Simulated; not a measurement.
# RhMn3N, a composed functional: a self-consistent calculation at fixed positions

Program: an electronic-structure code (development build), plane waves with its own PAW datasets. The cell is strained, with displaced atoms. It was generated, and needn't be a real material.

## Input

Lengths are in Å, energies in eV and positions fractional. Keys for the starting density, mixing and convergence are left out.

```yaml
crystal:
  lattice:
    - [4.050298, 0.007183, 0.001743]
    - [0.007183, 4.088929, 0.006189]
    - [0.001743, 0.006189, 4.087548]
  atoms:
    - { symbol: Rh, position: [0.003206, 0.984061, 0.977067] }
    - { symbol: Mn, position: [0.991322, 0.500801, 0.504195] }
    - { symbol: Mn, position: [0.487832, 0.99767, 0.509758] }
    - { symbol: Mn, position: [0.464962, 0.486019, 0.999194] }
    - { symbol: "N", position: [0.502247, 0.471528, 0.480297] }
kpoints:
  mp_grid: { grid: [5, 5, 5], shift: [0.5, 0.0, 0.5] }
magnetization:
  spin_polarized: false
scf:
  occupations: { method: methfessel_paxton, width: 0.2419 }
  lower_state_search: "off"
hamiltonian:
  pseudopotentials: { kind: paw }
  xc: { exchange: slater, correlation: pbe }
basis:
  ecutwfc: 420
```

## Result

- Free energy: -18037.5694 eV per cell, -3607.5139 eV per atom (its zero depends on the PAW datasets)
- Energy extrapolated to zero smearing: -18037.5704 eV per cell
- Valence electrons: 67
- k-points at the start of the run: 63
- Spin: not polarised

Electrons near each atom are the smooth valence density's integral over a sphere (radii in Å: Rh 1.40, Mn 1.40, N 1.02). The spheres may overlap, only waves up to 11 Å⁻¹ are summed, and the values aren't ionic charges.

| Atom | Electrons |
|---|---|
| Rh 1 | 15.93 |
| Mn 2 | 14.56 |
| Mn 3 | 14.56 |
| Mn 4 | 14.54 |
| N 5 | 4.89 |

Long-wave Fourier components of the smooth valence density, as its integral over the cell times exp(-iG·r), in electrons:

| h k l | d, Å | Re | Im |
|---|---|---|---|
| 0 1 0 | 4.089 | -2.88 | -0.22 |
| 0 0 1 | 4.088 | -3.00 | 2.52 |
| 1 0 0 | 4.050 | -2.60 | -3.11 |
| 0 1 1 | 2.895 | 2.92 | 2.69 |
| 0 1 -1 | 2.886 | 3.35 | -1.67 |
| 1 1 0 | 2.883 | 2.79 | 2.99 |
| 1 0 1 | 2.878 | 3.45 | -0.77 |
| 1 0 -1 | 2.876 | 3.28 | -3.72 |
| 1 -1 0 | 2.873 | 3.09 | -1.76 |
| 1 1 1 | 2.359 | 31.1 | 4.19 |
| 1 1 -1 | 2.353 | 31.0 | 3.90 |
| 1 -1 -1 | 2.352 | 31.2 | 1.58 |
| 1 -1 1 | 2.349 | 31.4 | 1.85 |
| 0 2 0 | 2.044 | 31.2 | 3.54 |

This state isn't known to be the ground state.
